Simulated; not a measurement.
# RuTe, revPBE: a self-consistent calculation at fixed positions

Program: an electronic-structure code (development build), plane waves with its own PAW datasets. The cell is a known structure type with other elements put in, at an estimated volume. It was generated, and needn't be a real material.

## Input

Lengths are in Å, energies in eV and positions fractional. Keys for the starting density, mixing and convergence are left out.

```yaml
crystal:
  lattice:
    - [0.0, 2.95839918, 2.95839918]
    - [2.95839918, 0.0, 2.95839918]
    - [2.95839918, 2.95839918, 0.0]
  atoms:
    - { symbol: Ru, position: [0.0, 0.0, 0.0] }
    - { symbol: Te, position: [0.25, 0.25, 0.25] }
kpoints:
  mp_grid: { grid: [5, 5, 5], shift: [0.0, 0.0, 0.0] }
magnetization:
  spin_polarized: false
scf:
  occupations: { method: fermi_dirac, width: 0.053 }
  lower_state_search: "off"
hamiltonian:
  pseudopotentials: { kind: paw }
  xc: revpbe
basis:
  ecutwfc: 420
```

## Result

- Free energy: -12869.4852 eV per cell, -6434.7426 eV per atom (its zero depends on the PAW datasets)
- Energy extrapolated to zero smearing: -12869.4768 eV per cell
- Valence electrons: 32
- k-points at the start of the run: 10
- Spin: not polarised

Electrons near each atom are the smooth valence density's integral over a sphere (radii in Å: Ru 1.40, Te 1.40). The spheres may overlap, only waves up to 11 Å⁻¹ are summed, and the values aren't ionic charges.

| Atom | Electrons |
|---|---|
| Ru 1 | 15.21 |
| Te 2 | 14.29 |

Long-wave Fourier components of the smooth valence density, as its integral over the cell times exp(-iG·r), in electrons:

| h k l | d, Å | Re | Im |
|---|---|---|---|
| 0 0 1 | 3.416 | 10.8 | -10.3 |
| 0 1 0 | 3.416 | 10.8 | -10.3 |
| 1 0 0 | 3.416 | 10.8 | -10.3 |
| 1 1 1 | 3.416 | 10.8 | 10.3 |
| 0 1 1 | 2.958 | 0.33 | 0.00 |
| 1 0 1 | 2.958 | 0.33 | 0.00 |
| 1 1 0 | 2.958 | 0.33 | 0.00 |
| 0 1 -1 | 2.092 | 12.6 | 0.00 |
| 1 0 -1 | 2.092 | 12.6 | 0.00 |
| 1 1 2 | 2.092 | 12.6 | 0.00 |
| 1 2 1 | 2.092 | 12.6 | 0.00 |
| 1 -1 0 | 2.092 | 12.6 | 0.00 |
| 2 1 1 | 2.092 | 12.6 | 0.00 |
| 0 1 2 | 1.784 | 4.68 | 5.03 |

This state isn't known to be the ground state.
